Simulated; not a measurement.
# Pb2Ni3Pt2, a composed functional +U: a self-consistent calculation at fixed positions

Program: an electronic-structure code (development build), plane waves with its own PAW datasets. The cell is a slab in vacuum. It was generated, and needn't be a real material.

## Input

Lengths are in Å, energies in eV and positions fractional. Keys for the starting density, mixing and convergence are left out.

```yaml
crystal:
  lattice:
    - [5.527306, 0.0, 0.0]
    - [-2.757227, 4.866213, 0.0]
    - [0.0, 0.0, 20.29406622]
  atoms:
    - { symbol: Pb, position: [0.016853, 0.947757, 0.41884164] }
    - { symbol: Pb, position: [0.664075, 0.310245, 0.53219775] }
    - { symbol: Ni, position: [0.227771, 0.319992, 0.53946268], spin: -2.0 }
    - { symbol: Ni, position: [0.556585, 0.456509, 0.42561009], spin: -2.0 }
    - { symbol: Ni, position: [0.008163, 0.438081, 0.42696003], spin: -2.0 }
    - { symbol: Pt, position: [0.389473, 0.677575, 0.49055073] }
    - { symbol: Pt, position: [0.991271, 0.853128, 0.58115836] }
kpoints:
  mp_grid: { grid: [4, 4, 1], shift: [0.0, 0.5, 0.0] }
magnetization:
  spin_polarized: true
scf:
  occupations: { method: cold, width: 0.0391 }
  lower_state_search: "off"
hamiltonian:
  pseudopotentials: { kind: paw }
  xc: { exchange: r2scan, correlation: pbe }
  hubbard:
    projectors: all-electron-ortho-atomic
    sites: [{ species: Ni, l: d, u_eff: 1.54 }]
efield:
  axis: 3
  dipole_correction: true
  amplitude: -0.231
basis:
  ecutwfc: 500
```

## Result

- Free energy: -66431.5751 eV per cell, -9490.2250 eV per atom (its zero depends on the PAW datasets)
- Valence electrons: 118
- Spin: collinear
- Total spin moment of the cell: about -2.8 μB

Electrons near each atom are the smooth valence density's integral over a sphere (radii in Å: Pb 1.40, Ni 1.38, Pt 1.40). The spheres may overlap, only waves up to 11 Å⁻¹ are summed, and the values aren't ionic charges. The spin moments are the program's own, from other spheres that don't overlap.

| Atom | Electrons | Spin moment, μB |
|---|---|---|
| Pb 1 | 11.94 | 0.03 |
| Pb 2 | 12.10 | 0.01 |
| Ni 3 | 18.32 | -0.88 |
| Ni 4 | 17.69 | -0.74 |
| Ni 5 | 17.60 | -0.84 |
| Pt 6 | 17.44 | -0.22 |
| Pt 7 | 16.81 | -0.08 |

Long-wave Fourier components of the smooth valence density, as its integral over the cell times exp(-iG·r), in electrons:

| h k l | d, Å | Re | Im |
|---|---|---|---|
| 0 0 1 | 20.294 | -108 | -7.83 |
| 0 0 2 | 10.147 | 81.4 | 13.0 |
| 0 0 3 | 6.765 | -45.7 | -13.7 |
| 0 0 4 | 5.074 | 10.3 | 9.56 |
| 0 1 0 | 4.866 | -28.5 | -6.29 |
| 1 0 0 | 4.809 | 11.6 | -11.7 |
| 1 -1 0 | 4.804 | 21.0 | -3.65 |
| 0 1 1 | 4.732 | 25.0 | 17.4 |
| 0 1 -1 | 4.732 | 29.6 | -4.31 |
| 1 0 1 | 4.679 | -5.69 | 13.6 |
| 1 0 -1 | 4.679 | -11.1 | 9.96 |
| 1 -1 1 | 4.674 | -15.8 | 4.17 |
| 1 -1 -1 | 4.674 | -20.7 | -1.30 |
| 0 1 2 | 4.388 | -20.7 | -25.8 |

This state isn't known to be the ground state.
